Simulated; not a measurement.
# W2F6, PBEsol: a self-consistent calculation at fixed positions

Program: an electronic-structure code (development build), plane waves with its own PAW datasets. The cell is a known structure type with other elements put in, at an estimated volume. It was generated, and needn't be a real material.

## Input

Lengths are in Å, energies in eV and positions fractional. Keys for the starting density, mixing and convergence are left out.

```yaml
crystal:
  lattice:
    - [5.6874993, 0.0, 0.0]
    - [0.0, 5.6874993, 0.0]
    - [0.0, 0.0, 4.22001767]
  atoms:
    - { symbol: W, position: [0.25, 0.25, 0.9336], spin: 1, spin_axis: [0.44721, 0.0, 0.89443] }
    - { symbol: W, position: [0.75, 0.75, 0.0664], spin: 1, spin_axis: [0.44721, 0.0, -0.89443] }
    - { symbol: F, position: [0.0, 0.0, 0.0] }
    - { symbol: F, position: [0.5, 0.0, 0.0] }
    - { symbol: F, position: [0.5, 0.5, 0.0] }
    - { symbol: F, position: [0.0, 0.5, 0.0] }
    - { symbol: F, position: [0.25, 0.25, 0.494] }
    - { symbol: F, position: [0.75, 0.75, 0.506] }
kpoints:
  mp_grid: { grid: [3, 3, 4], shift: [0.5, 0.5, 0.0] }
magnetization:
  noncollinear: true
  spin_orbit: false
scf:
  occupations: { method: fermi_dirac }
hamiltonian:
  pseudopotentials: { kind: paw }
  xc: pbesol
basis:
  ecutwfc: 420
```

## Result

- Free energy: -25312.1396 eV per cell, -3164.0175 eV per atom (its zero depends on the PAW datasets)
- Energy extrapolated to zero smearing: -25312.1350 eV per cell
- Valence electrons: 70
- k-points at the start of the run: 9
- Spin: spinor wavefunctions
- Total spin moment of the cell: about (0.0, 0.0, 0.0) μB

Electrons near each atom are the smooth valence density's integral over a sphere (radii in Å: W 1.40, F 0.96). The spheres may overlap, only waves up to 11 Å⁻¹ are summed, and the values aren't ionic charges. The spin moments are the program's own, under a smooth weight round each atom that overlaps its neighbours', so an atom can show some of a neighbour's spin and they needn't add up to the total.

| Atom | Electrons | Spin moment (x, y, z), μB |
|---|---|---|
| W 1 | 12.82 | 0.00, 0.00, 1.66 |
| W 2 | 12.82 | 0.00, 0.00, -1.66 |
| F 3 | 6.76 | 0.00, 0.00, 0.00 |
| F 4 | 6.76 | 0.00, 0.00, 0.00 |
| F 5 | 6.76 | 0.00, 0.00, 0.00 |
| F 6 | 6.76 | 0.00, 0.00, 0.00 |
| F 7 | 6.78 | 0.00, 0.00, 0.35 |
| F 8 | 6.78 | 0.00, 0.00, -0.35 |

Long-wave Fourier components of the smooth valence density, as its integral over the cell times exp(-iG·r), in electrons:

| h k l | d, Å | Re | Im |
|---|---|---|---|
| 0 0 1 | 4.220 | 30.0 | 0.00 |
| 1 1 0 | 4.022 | -30.9 | 0.00 |
| 1 -1 0 | 4.022 | 30.9 | 0.00 |
| 0 1 1 | 3.389 | 6.24 | 0.00 |
| 0 1 -1 | 3.389 | -6.24 | 0.00 |
| 1 0 1 | 3.389 | 6.24 | 0.00 |
| 1 0 -1 | 3.389 | -6.24 | 0.00 |
| 1 1 1 | 2.911 | -2.19 | 0.00 |
| 1 1 -1 | 2.911 | -2.19 | 0.00 |
| 1 -1 1 | 2.911 | 2.19 | 0.00 |
| 1 -1 -1 | 2.911 | 2.19 | 0.00 |
| 0 2 0 | 2.844 | -3.22 | 0.00 |
| 2 0 0 | 2.844 | -3.22 | 0.00 |
| 0 2 1 | 2.358 | 17.9 | 0.00 |

This state isn't known to be the ground state.
